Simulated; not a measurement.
# AuSn, a composed functional: a self-consistent calculation at fixed positions

Program: an electronic-structure code (development build), plane waves with its own PAW datasets. The cell is a known structure type with other elements put in, then strained and with its atoms displaced. It was generated, and needn't be a real material.

## Input

Lengths are in Å, energies in eV and positions fractional. Keys for the starting density, mixing and convergence are left out.

```yaml
crystal:
  lattice:
    - [0.004334, 2.88085, 2.88855]
    - [2.874506, -0.027706, 2.92059]
    - [2.870921, 2.909306, -0.024121]
  atoms:
    - { symbol: Au, position: [0.525177, 0.512033, 0.471082] }
    - { symbol: Sn, position: [0.981446, 0.98584, 0.029771] }
kpoints:
  mp_grid: { grid: [5, 5, 5], shift: [0.5, 0.0, 0.0] }
magnetization:
  spin_polarized: false
scf:
  occupations: { method: gaussian, width: 0.0566 }
  lower_state_search: "off"
hamiltonian:
  pseudopotentials: { kind: paw }
  xc: { exchange: r2scan, correlation: pbe }
basis:
  ecutwfc: 500
```

## Result

- Free energy: -19199.9222 eV per cell, -9599.9611 eV per atom (its zero depends on the PAW datasets)
- Energy extrapolated to zero smearing: -19199.9213 eV per cell
- Valence electrons: 33
- k-points at the start of the run: 63
- Spin: not polarised

Electrons near each atom are the smooth valence density's integral over a sphere (radii in Å: Au 1.40, Sn 1.40). The spheres may overlap, only waves up to 11 Å⁻¹ are summed, and the values aren't ionic charges.

| Atom | Electrons |
|---|---|
| Au 1 | 17.88 |
| Sn 2 | 12.12 |

Long-wave Fourier components of the smooth valence density, as its integral over the cell times exp(-iG·r), in electrons:

| h k l | d, Å | Re | Im |
|---|---|---|---|
| 0 1 0 | 3.371 | -3.99 | 1.77 |
| 0 0 1 | 3.365 | -3.93 | -3.99 |
| 1 1 1 | 3.329 | -3.94 | 0.83 |
| 1 0 0 | 3.322 | -3.85 | 3.04 |
| 1 1 0 | 2.916 | 18.8 | -1.07 |
| 1 0 1 | 2.909 | 19.2 | -0.28 |
| 0 1 1 | 2.870 | 18.9 | 0.45 |
| 0 1 -1 | 2.079 | 12.6 | -0.42 |
| 1 2 1 | 2.049 | 12.7 | -0.36 |
| 1 1 2 | 2.043 | 12.6 | 0.05 |
| 1 0 -1 | 2.043 | 12.0 | -0.84 |
| 1 -1 0 | 2.043 | 12.7 | -0.46 |
| 2 1 1 | 2.040 | 12.5 | -0.80 |
| 1 2 0 | 1.766 | -1.11 | 2.96 |

This state isn't known to be the ground state.
